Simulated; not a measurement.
# NaLi5Sn4, r2SCAN: a self-consistent calculation at fixed positions

Program: an electronic-structure code (development build), plane waves with its own PAW datasets. The cell is disordered. It was generated, and needn't be a real material.

## Input

Lengths are in Å, energies in eV and positions fractional. Keys for the starting density, mixing and convergence are left out.

```yaml
crystal:
  lattice:
    - [5.90356, -0.345419, -1.403821]
    - [0.182217, 7.195228, 0.015917]
    - [1.639385, 0.280874, 5.098017]
  atoms:
    - { symbol: Na, position: [0.493557, 0.008287, 0.698875] }
    - { symbol: Li, position: [0.68634, 0.110821, 0.171047] }
    - { symbol: Li, position: [0.756692, 0.574244, 0.078837] }
    - { symbol: Sn, position: [0.383208, 0.774392, 0.254189] }
    - { symbol: Sn, position: [0.354996, 0.366895, 0.300618] }
    - { symbol: Li, position: [0.041156, 0.880796, 0.943123] }
    - { symbol: Sn, position: [0.05922, 0.041208, 0.441177] }
    - { symbol: Li, position: [0.432524, 0.587371, 0.737878] }
    - { symbol: Sn, position: [0.062927, 0.300719, 0.905642] }
    - { symbol: Li, position: [0.760206, 0.367344, 0.534197] }
kpoints:
  mp_grid: { grid: [3, 3, 4], shift: [0.0, 0.0, 0.0] }
magnetization:
  spin_polarized: false
scf:
  occupations: { method: fermi_dirac }
  lower_state_search: "off"
hamiltonian:
  pseudopotentials: { kind: paw }
  xc: r2scan
basis:
  ecutwfc: 500
```

## Result

- Free energy: -26669.6689 eV per cell, -2666.9669 eV per atom (its zero depends on the PAW datasets)
- Energy extrapolated to zero smearing: -26669.5980 eV per cell
- Valence electrons: 80
- k-points at the start of the run: 19
- Spin: not polarised

Electrons near each atom are the smooth valence density's integral over a sphere (radii in Å: Na 1.40, Li 1.40, Sn 1.40). The spheres may overlap, only waves up to 11 Å⁻¹ are summed, and the values aren't ionic charges.

| Atom | Electrons |
|---|---|
| Na 1 | 8.30 |
| Li 2 | 2.65 |
| Li 3 | 2.54 |
| Sn 4 | 12.28 |
| Sn 5 | 12.28 |
| Li 6 | 2.57 |
| Sn 7 | 12.25 |
| Li 8 | 2.54 |
| Sn 9 | 12.23 |
| Li 10 | 2.55 |

Long-wave Fourier components of the smooth valence density, as its integral over the cell times exp(-iG·r), in electrons:

| h k l | d, Å | Re | Im |
|---|---|---|---|
| 0 1 0 | 7.179 | 7.64 | -11.7 |
| 1 0 0 | 6.057 | -2.72 | -21.2 |
| 0 0 1 | 5.336 | -4.61 | -12.2 |
| 1 -1 0 | 4.717 | 6.08 | 14.3 |
| 1 1 0 | 4.546 | 3.53 | -13.5 |
| 0 1 1 | 4.422 | -4.46 | 4.00 |
| 1 0 1 | 4.165 | -4.83 | 11.3 |
| 0 1 -1 | 4.156 | -15.8 | -4.85 |
| 1 0 -1 | 3.860 | 14.5 | -4.42 |
| 1 1 1 | 3.642 | -5.97 | -15.8 |
| 0 2 0 | 3.589 | 0.07 | 11.1 |
| 1 -1 1 | 3.565 | -5.52 | -2.02 |
| 1 -1 -1 | 3.505 | -6.99 | 15.6 |
| 1 1 -1 | 3.304 | -13.0 | 11.3 |

This state isn't known to be the ground state.
